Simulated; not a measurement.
# Ti2Os2, HSE06: a self-consistent calculation at fixed positions

Program: an electronic-structure code (development build), plane waves with its own PAW datasets. The cell is strained, with displaced atoms. It was generated, and needn't be a real material.

## Input

Lengths are in Å, energies in eV and positions fractional. Keys for the starting density, mixing and convergence are left out.

```yaml
crystal:
  lattice:
    - [6.280777, -0.030488, -0.116476]
    - [-0.015244, 3.055828, 0.003761]
    - [-0.058238, 0.003761, 3.136333]
  atoms:
    - { symbol: Ti, position: [0.244412, 0.51578, 0.473716], spin: 1.0 }
    - { symbol: Ti, position: [0.751734, 0.490112, 0.48283], spin: 1.0 }
    - { symbol: Os, position: [0.00432, 0.973572, 0.007206], spin: 2.0 }
    - { symbol: Os, position: [0.517333, 0.980976, 0.001935], spin: 2.0 }
kpoints:
  mp_grid: { grid: [2, 4, 4], shift: [0, 0, 0] }
magnetization:
  spin_polarized: true
scf:
  occupations: { method: cold, width: 0.1534 }
hamiltonian:
  pseudopotentials: { kind: paw }
  xc: hse06
basis:
  ecutwfc: 420
```

## Result

The hybrid ran on the mesh above. Its free energy and density were then corrected to a 3×6×6 mesh, by adding the change that a PBE run showed between the two meshes.

- Free energy: -27773.1315 eV per cell, -6943.2829 eV per atom (its zero depends on the PAW datasets)
- Valence electrons: 56
- k-points at the start of the run: 20
- Spin: collinear, with every site's spin moment under 0.01 μB

Electrons near each atom are the smooth valence density's integral over a sphere (radii in Å: Ti 1.40, Os 1.40). The spheres may overlap, only waves up to 11 Å⁻¹ are summed, and the values aren't ionic charges.

| Atom | Electrons |
|---|---|
| Ti 1 | 11.15 |
| Ti 2 | 11.27 |
| Os 3 | 15.00 |
| Os 4 | 14.94 |

Long-wave Fourier components of the smooth valence density, as its integral over the cell times exp(-iG·r), in electrons:

| h k l | d, Å | Re | Im |
|---|---|---|---|
| 1 0 0 | 6.277 | 0.55 | 1.16 |
| 2 0 0 | 3.139 | 3.86 | -2.99 |
| 0 0 1 | 3.135 | 4.15 | -2.63 |
| 0 1 0 | 3.056 | 3.66 | 2.94 |
| 1 0 -1 | 2.847 | 0.12 | 0.97 |
| 1 0 1 | 2.764 | -0.64 | 0.28 |
| 1 -1 0 | 2.758 | -1.33 | 0.22 |
| 1 1 0 | 2.737 | 0.70 | 1.04 |
| 2 0 -1 | 2.260 | 23.2 | -2.56 |
| 2 -1 0 | 2.200 | 21.9 | -2.83 |
| 0 1 1 | 2.191 | 22.2 | 2.58 |
| 0 1 -1 | 2.186 | 21.9 | 0.40 |
| 2 1 0 | 2.179 | 22.1 | 0.13 |
| 2 0 1 | 2.178 | 21.8 | -0.26 |

This state isn't known to be the ground state.
